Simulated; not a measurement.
# NS2Cl6Sb, HSE06: a self-consistent calculation at fixed positions

Program: an electronic-structure code (development build), plane waves with its own PAW datasets. The cell matches entry 4344270 of the Crystallography Open Database, at 1.027 times its volume per atom.

## Input

Lengths are in Å, energies in eV and positions fractional. Keys for the starting density, mixing and convergence are left out.

```yaml
crystal:
  lattice:
    - [0.0, 0.0, 7.13223]
    - [4.690425, -4.023103, 3.566115]
    - [4.690425, 4.023103, -3.566115]
  atoms:
    - { symbol: "N", position: [0.0, 0.5, 0.5] }
    - { symbol: S, position: [0.1834, 0.3166, 0.6834] }
    - { symbol: S, position: [0.8166, 0.6834, 0.3166] }
    - { symbol: Cl, position: [0.2947, 0.7053, 0.2947] }
    - { symbol: Cl, position: [0.7053, 0.2947, 0.7053] }
    - { symbol: Sb, position: [0.0, 0.0, 0.0] }
    - { symbol: Cl, position: [0.2389, 0.1778, 0.1778] }
    - { symbol: Cl, position: [0.2389, 0.8222, 0.8222] }
    - { symbol: Cl, position: [0.7611, 0.1778, 0.1778] }
    - { symbol: Cl, position: [0.7611, 0.8222, 0.8222] }
kpoints:
  mp_grid: { grid: [2, 2, 2], shift: [0, 0, 0] }
magnetization:
  spin_polarized: false
scf:
  occupations: { method: cold, width: 0.1729 }
hamiltonian:
  pseudopotentials: { kind: paw }
  xc: hse06
basis:
  ecutwfc: 420
```

## Result

The hybrid ran on the mesh above. Its free energy and density were then corrected to a 4×3×3 mesh, by adding the change that a PBE run showed between the two meshes.

- Free energy: -15161.3391 eV per cell, -1516.1339 eV per atom (its zero depends on the PAW datasets)
- Valence electrons: 74
- k-points at the start of the run: 5
- Spin: not polarised

Electrons near each atom are the smooth valence density's integral over a sphere (radii in Å: N 1.02, S 1.32, Cl 1.28, Sb 1.40). The spheres may overlap, only waves up to 11 Å⁻¹ are summed, and the values aren't ionic charges.

| Atom | Electrons |
|---|---|
| N 1 | 5.48 |
| S 2 | 5.89 |
| S 3 | 5.89 |
| Cl 4 | 6.23 |
| Cl 5 | 6.23 |
| Sb 6 | 13.20 |
| Cl 7 | 6.23 |
| Cl 8 | 6.23 |
| Cl 9 | 6.23 |
| Cl 10 | 6.23 |

Long-wave Fourier components of the smooth valence density, as its integral over the cell times exp(-iG·r), in electrons:

| h k l | d, Å | Re | Im |
|---|---|---|---|
| 0 0 1 | 6.107 | 11.5 | 0.00 |
| 0 1 0 | 6.107 | 11.5 | 0.00 |
| 1 0 -1 | 5.678 | 11.2 | 0.00 |
| 1 1 0 | 5.678 | 11.2 | 0.00 |
| 1 0 0 | 5.337 | 18.4 | 0.00 |
| 1 1 -1 | 5.337 | 18.4 | 0.00 |
| 0 1 1 | 4.690 | 21.0 | 0.00 |
| 0 1 -1 | 4.023 | 20.4 | 0.00 |
| 2 1 -1 | 3.566 | 11.0 | 0.00 |
| 1 0 -2 | 3.523 | 12.8 | 0.00 |
| 1 1 1 | 3.523 | 12.8 | 0.00 |
| 1 2 0 | 3.523 | 12.8 | 0.00 |
| 1 -1 -1 | 3.523 | 12.8 | 0.00 |
| 1 0 1 | 3.283 | 3.18 | 0.00 |

This state isn't known to be the ground state.
